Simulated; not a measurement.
# Cu2La2Se2O2, PBE +U: a self-consistent calculation at fixed positions

Program: an electronic-structure code (development build), plane waves with its own PAW datasets. The cell is strained, with displaced atoms. It was generated, and needn't be a real material.

## Input

Lengths are in Å, energies in eV and positions fractional. Keys for the starting density, mixing and convergence are left out.

```yaml
crystal:
  lattice:
    - [3.915448, 0.032413, 0.058027]
    - [0.032413, 4.059426, 0.021599]
    - [0.125518, 0.046721, 9.18479]
  atoms:
    - { symbol: Cu, position: [0.269456, 0.694288, 0.504672] }
    - { symbol: Cu, position: [0.776195, 0.229392, 0.496741] }
    - { symbol: La, position: [0.27593, 0.175732, 0.135958] }
    - { symbol: La, position: [0.728922, 0.774117, 0.855645] }
    - { symbol: Se, position: [0.29643, 0.279788, 0.649665] }
    - { symbol: Se, position: [0.750023, 0.719584, 0.312937] }
    - { symbol: O, position: [0.209411, 0.783282, 0.971753] }
    - { symbol: O, position: [0.748352, 0.316162, 0.9991] }
kpoints:
  mp_grid: { grid: [5, 5, 2], shift: [0.5, 0.5, 0.0] }
magnetization:
  spin_polarized: true
scf:
  occupations: { method: fermi_dirac }
hamiltonian:
  pseudopotentials: { kind: paw }
  xc: pbe
  hubbard:
    projectors: all-electron-ortho-atomic
    sites: [{ species: Cu, l: d, u: 2.48, j: 0.58 }]
basis:
  ecutwfc: 420
```

## Result

- Free energy: -37832.9708 eV per cell, -4729.1214 eV per atom (its zero depends on the PAW datasets)
- Energy extrapolated to zero smearing: -37832.9708 eV per cell
- Valence electrons: 104
- k-points at the start of the run: 26
- Spin: collinear, with every site's spin moment under 0.01 μB

Electrons near each atom are the smooth valence density's integral over a sphere (radii in Å: Cu 1.40, La 1.40, Se 1.40, O 0.95). The spheres may overlap, only waves up to 11 Å⁻¹ are summed, and the values aren't ionic charges.

| Atom | Electrons |
|---|---|
| Cu 1 | 18.71 |
| Cu 2 | 18.57 |
| La 3 | 8.31 |
| La 4 | 8.41 |
| Se 5 | 15.36 |
| Se 6 | 15.13 |
| O 7 | 5.76 |
| O 8 | 5.70 |

Long-wave Fourier components of the smooth valence density, as its integral over the cell times exp(-iG·r), in electrons:

| h k l | d, Å | Re | Im |
|---|---|---|---|
| 0 0 1 | 9.182 | -27.7 | -0.20 |
| 0 0 2 | 4.591 | 28.0 | -1.71 |
| 0 1 0 | 4.059 | -5.69 | 0.06 |
| 1 0 0 | 3.914 | -3.42 | 0.67 |
| 0 1 1 | 3.726 | 18.1 | 2.74 |
| 0 1 -1 | 3.699 | -4.62 | 4.58 |
| 1 0 1 | 3.638 | 15.8 | -0.32 |
| 1 0 -1 | 3.564 | -12.5 | 4.91 |
| 0 0 3 | 3.061 | -7.34 | 9.97 |
| 0 1 2 | 3.056 | -28.3 | -5.70 |
| 0 1 -2 | 3.026 | 23.2 | -5.51 |
| 1 0 2 | 3.021 | -22.8 | -0.85 |
| 1 0 -2 | 2.938 | 27.7 | -8.13 |
| 1 1 0 | 2.840 | 9.68 | 3.03 |

This state isn't known to be the ground state.
